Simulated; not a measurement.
# Pb2Br2F2, PBEsol: a self-consistent calculation at fixed positions

Program: an electronic-structure code (development build), plane waves with its own PAW datasets. The cell is a slab in vacuum. It was generated, and needn't be a real material.

## Input

Lengths are in Å, energies in eV and positions fractional. Keys for the starting density, mixing and convergence are left out.

```yaml
crystal:
  lattice:
    - [8.700073, 0.0, 0.0]
    - [0.091491, -4.13489, 0.0]
    - [0.0, 0.0, 21.09742547]
  atoms:
    - { symbol: Pb, position: [0.114317, 0.948689, 0.48937766] }
    - { symbol: Pb, position: [0.696256, 0.55391, 0.49825337] }
    - { symbol: Br, position: [0.418771, 0.047261, 0.57612769] }
    - { symbol: Br, position: [0.348336, 0.493548, 0.42387231] }
    - { symbol: F, position: [0.967773, 0.446537, 0.45594334] }
    - { symbol: F, position: [0.800346, 0.059005, 0.52623594] }
kpoints:
  mp_grid: { grid: [2, 4, 1], shift: [0.5, 0.0, 0.0] }
magnetization:
  spin_polarized: false
scf:
  occupations: { method: fermi_dirac }
hamiltonian:
  pseudopotentials: { kind: paw }
  xc: pbesol
basis:
  ecutwfc: 420
efield:
  axis: 3
  dipole_correction: true
```

## Result

- Free energy: -30585.7483 eV per cell, -5097.6247 eV per atom (its zero depends on the PAW datasets)
- Energy extrapolated to zero smearing: -30585.7481 eV per cell
- Valence electrons: 56
- k-points at the start of the run: 4
- Spin: not polarised

Electrons near each atom are the smooth valence density's integral over a sphere (radii in Å: Pb 1.40, Br 1.40, F 0.96). The spheres may overlap, only waves up to 11 Å⁻¹ are summed, and the values aren't ionic charges.

| Atom | Electrons |
|---|---|
| Pb 1 | 11.70 |
| Pb 2 | 11.73 |
| Br 3 | 5.97 |
| Br 4 | 5.98 |
| F 5 | 6.63 |
| F 6 | 6.66 |

Long-wave Fourier components of the smooth valence density, as the integral over the cell of the density times exp(-iG·r), in electrons:

| h k l | d, Å | Re | Im |
|---|---|---|---|
| 0 0 1 | 21.097 | -53.2 | -1.81 |
| 0 0 2 | 10.549 | 45.8 | 3.39 |
| 1 0 0 | 8.698 | 4.72 | 2.97 |
| 1 0 1 | 8.041 | -7.59 | -6.86 |
| 1 0 -1 | 8.041 | -3.44 | -0.88 |
| 0 0 3 | 7.032 | -35.9 | -4.55 |
| 1 0 2 | 6.711 | 11.3 | 11.6 |
| 1 0 -2 | 6.711 | 3.71 | 0.69 |
| 1 0 3 | 5.469 | -14.4 | -15.8 |
| 1 0 -3 | 5.469 | -4.70 | -1.72 |
| 0 0 4 | 5.274 | 25.9 | 5.20 |
| 1 0 4 | 4.510 | 16.0 | 18.2 |
| 1 0 -4 | 4.510 | 5.31 | 2.94 |
| 2 0 0 | 4.349 | -4.66 | -1.07 |

This state isn't known to be the ground state.
